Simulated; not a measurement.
# Y3InNi, PBE: a self-consistent calculation at fixed positions

Program: an electronic-structure code (development build), plane waves with its own PAW datasets. The cell is a known structure type with other elements put in, then strained and with its atoms displaced. It was generated, and needn't be a real material.

## Input

Lengths are in Å, energies in eV and positions fractional. Keys for the starting density, mixing and convergence are left out.

```yaml
crystal:
  lattice:
    - [5.014843, -0.031023, -0.031525]
    - [-0.031023, 5.009475, 0.021524]
    - [-0.031525, 0.021524, 4.977813]
  atoms:
    - { symbol: "Y", position: [0.510872, 0.508865, 0.004071] }
    - { symbol: "Y", position: [0.004984, 0.498573, 0.492254] }
    - { symbol: "Y", position: [0.504615, 0.99235, 0.496966] }
    - { symbol: In, position: [0.995554, 0.008456, 0.005801] }
    - { symbol: Ni, position: [0.499293, 0.503924, 0.496487] }
kpoints:
  mp_grid: { grid: [4, 4, 4], shift: [0.0, 0.0, 0.0] }
magnetization:
  spin_polarized: false
scf:
  occupations: { method: gaussian, width: 0.1071 }
  lower_state_search: "off"
hamiltonian:
  pseudopotentials: { kind: paw }
  xc: pbe
basis:
  ecutwfc: 420
```

## Result

- Free energy: -22984.2806 eV per cell, -4596.8561 eV per atom (its zero depends on the PAW datasets)
- Energy extrapolated to zero smearing: -22984.2595 eV per cell
- Valence electrons: 64
- k-points at the start of the run: 36
- Spin: not polarised

Electrons near each atom are the smooth valence density's integral over a sphere (radii in Å: Y 1.40, In 1.40, Ni 1.38). The spheres may overlap, only waves up to 11 Å⁻¹ are summed, and the values aren't ionic charges.

| Atom | Electrons |
|---|---|
| Y 1 | 9.03 |
| Y 2 | 9.01 |
| Y 3 | 9.01 |
| In 4 | 11.46 |
| Ni 5 | 18.24 |

Long-wave Fourier components of the smooth valence density, as its integral over the cell times exp(-iG·r), in electrons:

| h k l | d, Å | Re | Im |
|---|---|---|---|
| 1 0 0 | 5.014 | -13.8 | 0.76 |
| 0 1 0 | 5.009 | -13.8 | 0.61 |
| 0 0 1 | 4.977 | -13.7 | -1.50 |
| 1 -1 0 | 3.566 | 17.2 | 1.80 |
| 1 0 -1 | 3.555 | 17.2 | 0.76 |
| 0 1 1 | 3.546 | 17.2 | -0.38 |
| 1 1 0 | 3.522 | 17.1 | -1.26 |
| 0 1 -1 | 3.516 | 17.1 | -1.08 |
| 1 0 1 | 3.511 | 17.1 | 0.73 |
| 1 -1 -1 | 2.920 | 8.98 | -0.10 |
| 1 1 -1 | 2.879 | 8.79 | -0.18 |
| 1 -1 1 | 2.878 | 8.81 | -0.81 |
| 1 1 1 | 2.871 | 8.69 | -0.89 |
| 2 0 0 | 2.507 | 31.0 | -0.62 |

This state isn't known to be the ground state.
